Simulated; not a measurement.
# Ag5S4PCl2, a composed functional: a self-consistent calculation at fixed positions

Program: an electronic-structure code (development build), plane waves with its own PAW datasets. The cell matches entry 7128629 of the Crystallography Open Database, at 1.048 times its volume per atom.

## Input

Lengths are in Å, energies in eV and positions fractional. Keys for the starting density, mixing and convergence are left out.

```yaml
crystal:
  lattice:
    - [-7.55793212, 0.0, 0.0]
    - [0.0, -5.67352835, 3.19993094]
    - [0.0, 5.67352835, 3.19993094]
  atoms:
    - { symbol: Ag, position: [0.5, 0.4009, 0.4009] }
    - { symbol: Ag, position: [0.7793, 0.686, 0.0636] }
    - { symbol: Ag, position: [0.2207, 0.0636, 0.686] }
    - { symbol: Ag, position: [0.2207, 0.686, 0.0636] }
    - { symbol: Ag, position: [0.7793, 0.0636, 0.686] }
    - { symbol: S, position: [0.0, 0.4087, 0.1109] }
    - { symbol: S, position: [0.0, 0.1109, 0.4087] }
    - { symbol: P, position: [0.0, 0.4568, 0.4568] }
    - { symbol: S, position: [0.2265, 0.6448, 0.6448] }
    - { symbol: S, position: [0.7735, 0.6448, 0.6448] }
    - { symbol: Cl, position: [0.5, 0.9399, 0.2845] }
    - { symbol: Cl, position: [0.5, 0.2845, 0.9399] }
kpoints:
  mp_grid: { grid: [3, 3, 3], shift: [0.0, 0.0, 0.0] }
magnetization:
  spin_polarized: false
scf:
  occupations: { method: fermi_dirac }
  lower_state_search: "off"
hamiltonian:
  pseudopotentials: { kind: paw }
  xc: { exchange: r2scan, correlation: pbe }
basis:
  ecutwfc: 500
```

## Result

- Free energy: -44572.4945 eV per cell, -3714.3745 eV per atom (its zero depends on the PAW datasets)
- Energy extrapolated to zero smearing: -44572.4945 eV per cell
- Valence electrons: 138
- k-points at the start of the run: 8
- Spin: not polarised

Electrons near each atom are the smooth valence density's integral over a sphere (radii in Å: Ag 1.40, S 1.32, P 1.39, Cl 1.28). The spheres may overlap, only waves up to 11 Å⁻¹ are summed, and the values aren't ionic charges.

| Atom | Electrons |
|---|---|
| Ag 1 | 17.91 |
| Ag 2 | 17.91 |
| Ag 3 | 17.91 |
| Ag 4 | 17.91 |
| Ag 5 | 17.91 |
| S 6 | 5.43 |
| S 7 | 5.43 |
| P 8 | 5.25 |
| S 9 | 5.47 |
| S 10 | 5.47 |
| Cl 11 | 6.24 |
| Cl 12 | 6.24 |

Long-wave Fourier components of the smooth valence density, as its integral over the cell times exp(-iG·r), in electrons:

| h k l | d, Å | Re | Im |
|---|---|---|---|
| 1 0 0 | 7.558 | -1.16 | 0.00 |
| 0 1 -1 | 5.673 | -27.6 | 0.00 |
| 0 0 1 | 5.574 | -1.27 | 5.33 |
| 0 1 0 | 5.574 | -1.27 | 5.33 |
| 1 1 -1 | 4.537 | -16.3 | 0.00 |
| 1 -1 1 | 4.537 | -16.3 | 0.00 |
| 1 0 1 | 4.486 | 8.14 | 10.6 |
| 1 0 -1 | 4.486 | 8.14 | -10.6 |
| 1 1 0 | 4.486 | 8.14 | 10.6 |
| 1 -1 0 | 4.486 | 8.14 | -10.6 |
| 2 0 0 | 3.779 | -27.8 | 0.00 |
| 0 1 -2 | 3.256 | -56.3 | 27.6 |
| 0 2 -1 | 3.256 | -56.3 | -27.6 |
| 0 1 1 | 3.200 | -0.19 | 53.9 |

This state isn't known to be the ground state.
